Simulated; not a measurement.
# Ba2PdO3, a composed functional: a self-consistent calculation at fixed positions

Program: an electronic-structure code (development build), plane waves with its own PAW datasets. The cell is strained, with displaced atoms. It was generated, and needn't be a real material.

## Input

Lengths are in Å, energies in eV and positions fractional. Keys for the starting density, mixing and convergence are left out.

```yaml
crystal:
  lattice:
    - [-0.001392, -0.003639, 3.882991]
    - [0.005526, -4.12485, 0.00387]
    - [6.719424, 2.055214, -1.94585]
  atoms:
    - { symbol: Ba, position: [0.385644, 0.378702, 0.706923] }
    - { symbol: Ba, position: [0.635232, 0.653082, 0.292503] }
    - { symbol: Pd, position: [0.994105, 0.983969, 0.998542], spin: 1.0 }
    - { symbol: O, position: [0.006858, 0.50414, 0.003931] }
    - { symbol: O, position: [0.192076, 0.161033, 0.305452] }
    - { symbol: O, position: [0.902905, 0.891162, 0.688091] }
kpoints:
  mp_grid: { grid: [3, 3, 2], shift: [0, 0, 0] }
magnetization:
  spin_polarized: true
scf:
  occupations: { method: gaussian, width: 0.2693 }
hamiltonian:
  pseudopotentials: { kind: paw }
  xc:
    exchange: pbe
    correlation: pbe
    exx: { coeff: 0.485, omega: 0.127 }
basis:
  ecutwfc: 420
```

## Result

The hybrid ran on the mesh above. Its free energy and density were then corrected to a 5×5×3 mesh, by adding the change that a PBE run showed between the two meshes.

- Free energy: -20601.3897 eV per cell, -3433.5650 eV per atom (its zero depends on the PAW datasets)
- Valence electrons: 56
- k-points at the start of the run: 10
- Spin: collinear, with every site's spin moment under 0.01 μB

Electrons near each atom are the smooth valence density's integral over a sphere (radii in Å: Ba 1.40, Pd 1.40, O 0.95). The spheres may overlap, only waves up to 11 Å⁻¹ are summed, and the values aren't ionic charges.

| Atom | Electrons |
|---|---|
| Ba 1 | 7.38 |
| Ba 2 | 7.39 |
| Pd 3 | 17.43 |
| O 4 | 5.73 |
| O 5 | 5.67 |
| O 6 | 5.66 |

Long-wave Fourier components of the smooth valence density, as its integral over the cell times exp(-iG·r), in electrons:

| h k l | d, Å | Re | Im |
|---|---|---|---|
| 0 0 1 | 6.721 | 13.8 | -0.09 |
| 0 1 0 | 3.946 | 8.61 | 1.08 |
| 0 1 -1 | 3.940 | 7.44 | 0.95 |
| 1 0 -1 | 3.731 | 18.7 | -1.07 |
| 1 0 0 | 3.730 | 17.7 | -1.14 |
| 0 0 2 | 3.361 | 2.84 | -0.32 |
| 0 1 1 | 3.039 | 4.71 | 2.17 |
| 0 1 -2 | 3.031 | 4.63 | 2.05 |
| 1 0 -2 | 2.936 | 13.8 | 2.78 |
| 1 0 1 | 2.933 | 13.1 | 2.26 |
| 1 1 -1 | 2.830 | 20.2 | -3.43 |
| 1 -1 0 | 2.825 | 21.4 | -1.60 |
| 1 1 0 | 2.609 | 4.18 | 2.45 |
| 1 1 -2 | 2.607 | -0.09 | 3.79 |

This state isn't known to be the ground state.
